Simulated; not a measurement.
# Si2DyAl2, a composed functional: a self-consistent calculation at fixed positions

Program: an electronic-structure code (development build), plane waves with its own PAW datasets. The cell is strained, with displaced atoms. It was generated, and needn't be a real material.

## Input

Lengths are in Å, energies in eV and positions fractional. Keys for the starting density, mixing and convergence are left out.

```yaml
crystal:
  lattice:
    - [4.271567, -0.009622, -0.036594]
    - [-2.144116, 3.615708, 0.039767]
    - [-0.05744, 0.038914, 6.661996]
  atoms:
    - { symbol: Si, position: [0.273756, 0.599359, 0.241168] }
    - { symbol: Si, position: [0.623695, 0.297165, 0.779047] }
    - { symbol: Dy, position: [0.965298, 0.007521, 0.992174] }
    - { symbol: Al, position: [0.287033, 0.642129, 0.670206] }
    - { symbol: Al, position: [0.572837, 0.276142, 0.410057] }
kpoints:
  mp_grid: { grid: [5, 5, 3], shift: [0.5, 0.0, 0.5] }
magnetization:
  spin_polarized: false
scf:
  occupations: { method: fermi_dirac }
  lower_state_search: "off"
hamiltonian:
  pseudopotentials: { kind: paw }
  xc: { exchange: { b88: 0.4, slater: 0.6 }, correlation: lyp }
basis:
  ecutwfc: 420
```

## Result

- Free energy: -12690.8838 eV per cell, -2538.1768 eV per atom (its zero depends on the PAW datasets)
- Energy extrapolated to zero smearing: -12690.4954 eV per cell
- Valence electrons: 34
- k-points at the start of the run: 38
- Spin: not polarised

Electrons near each atom are the smooth valence density's integral over a sphere (radii in Å: Si 1.40, Dy 1.40, Al 1.40). The spheres may overlap, only waves up to 11 Å⁻¹ are summed, and the values aren't ionic charges.

| Atom | Electrons |
|---|---|
| Si 1 | 3.30 |
| Si 2 | 3.58 |
| Dy 3 | 18.05 |
| Al 4 | 2.12 |
| Al 5 | 2.05 |

Long-wave Fourier components of the smooth valence density, as its integral over the cell times exp(-iG·r), in electrons:

| h k l | d, Å | Re | Im |
|---|---|---|---|
| 0 0 1 | 6.661 | 15.7 | 1.56 |
| 1 -1 0 | 3.683 | 11.4 | 3.65 |
| 1 0 0 | 3.669 | 11.4 | 2.10 |
| 0 1 0 | 3.611 | 11.6 | -1.57 |
| 0 0 2 | 3.330 | 10.6 | 1.78 |
| 1 -1 -1 | 3.252 | 11.6 | 3.31 |
| 1 0 -1 | 3.226 | 15.1 | 2.96 |
| 1 0 1 | 3.202 | 11.6 | 3.06 |
| 1 -1 1 | 3.195 | 14.3 | 3.97 |
| 0 1 1 | 3.190 | 14.6 | 0.52 |
| 0 1 -1 | 3.159 | 12.0 | -1.59 |
| 1 -1 -2 | 2.496 | 10.9 | 1.67 |
| 1 0 -2 | 2.477 | 11.5 | 1.71 |
| 0 1 2 | 2.462 | 11.7 | 0.75 |

This state isn't known to be the ground state.
